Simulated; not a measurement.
# Lu4Y4O8, r2SCAN: a self-consistent calculation at fixed positions

Program: an electronic-structure code (development build), plane waves with its own PAW datasets. The cell is a known structure type with other elements put in, at an estimated volume. It was generated, and needn't be a real material.

## Input

Lengths are in Å, energies in eV and positions fractional. Keys for the starting density, mixing and convergence are left out.

```yaml
crystal:
  lattice:
    - [6.538289, 0.0, 0.0]
    - [0.0, 6.607732, 0.0]
    - [-3.196166, 0.0, 5.8138]
  atoms:
    - { symbol: Lu, position: [0.25, 0.625, 0.0] }
    - { symbol: Lu, position: [0.75, 0.125, 0.5] }
    - { symbol: Lu, position: [0.75, 0.375, 0.0] }
    - { symbol: Lu, position: [0.25, 0.875, 0.5] }
    - { symbol: "Y", position: [0.25, 0.125, 0.0] }
    - { symbol: "Y", position: [0.75, 0.625, 0.5] }
    - { symbol: "Y", position: [0.75, 0.875, 0.0] }
    - { symbol: "Y", position: [0.25, 0.375, 0.5] }
    - { symbol: O, position: [0.0, 0.15, 0.2] }
    - { symbol: O, position: [0.0, 0.65, 0.3] }
    - { symbol: O, position: [0.0, 0.85, 0.8] }
    - { symbol: O, position: [0.0, 0.35, 0.7] }
    - { symbol: O, position: [0.45, 0.1, 0.75] }
    - { symbol: O, position: [0.55, 0.6, 0.75] }
    - { symbol: O, position: [0.55, 0.9, 0.25] }
    - { symbol: O, position: [0.45, 0.4, 0.25] }
kpoints:
  mp_grid: { grid: [3, 3, 3], shift: [0.5, 0.0, 0.0] }
magnetization:
  spin_polarized: false
scf:
  occupations: { method: fermi_dirac }
  lower_state_search: "off"
hamiltonian:
  pseudopotentials: { kind: paw }
  xc: r2scan
total_charge: 1
basis:
  ecutwfc: 500
```

## Result

- Free energy: -78999.7141 eV per cell, -4937.4821 eV per atom (its zero depends on the PAW datasets)
- Energy extrapolated to zero smearing: -78999.6001 eV per cell
- Valence electrons: 191
- k-points at the start of the run: 10
- Spin: not polarised

Electrons near each atom are the smooth valence density's integral over a sphere (radii in Å: Lu 1.40, Y 1.40, O 0.95). The spheres may overlap, only waves up to 11 Å⁻¹ are summed, and the values aren't ionic charges.

| Atom | Electrons |
|---|---|
| Lu 1 | 23.06 |
| Lu 2 | 23.06 |
| Lu 3 | 23.06 |
| Lu 4 | 23.06 |
| Y 5 | 8.87 |
| Y 6 | 8.87 |
| Y 7 | 8.87 |
| Y 8 | 8.87 |
| O 9 | 5.70 |
| O 10 | 5.70 |
| O 11 | 5.70 |
| O 12 | 5.70 |
| O 13 | 5.69 |
| O 14 | 5.69 |
| O 15 | 5.69 |
| O 16 | 5.69 |

Long-wave Fourier components of the smooth valence density, as its integral over the cell times exp(-iG·r), in electrons:

| h k l | d, Å | Re | Im |
|---|---|---|---|
| 1 0 0 | 5.729 | 1.15 | 0.00 |
| 0 1 1 | 4.365 | -33.2 | 0.00 |
| 0 1 -1 | 4.365 | -33.2 | 0.00 |
| 1 1 0 | 4.329 | 33.1 | 0.00 |
| 1 -1 0 | 4.329 | -33.1 | 0.00 |
| 1 1 -1 | 4.302 | -1.50 | 0.00 |
| 1 -1 -1 | 4.302 | -1.50 | 0.00 |
| 1 0 -2 | 3.316 | 2.82 | 0.00 |
| 1 1 1 | 2.990 | 7.83 | 0.00 |
| 1 -1 1 | 2.990 | 7.83 | 0.00 |
| 1 1 -2 | 2.964 | 45.4 | 0.00 |
| 1 -1 -2 | 2.964 | -45.4 | 0.00 |
| 2 1 -1 | 2.930 | 45.2 | 0.00 |
| 2 -1 -1 | 2.930 | 45.2 | 0.00 |

This state isn't known to be the ground state.
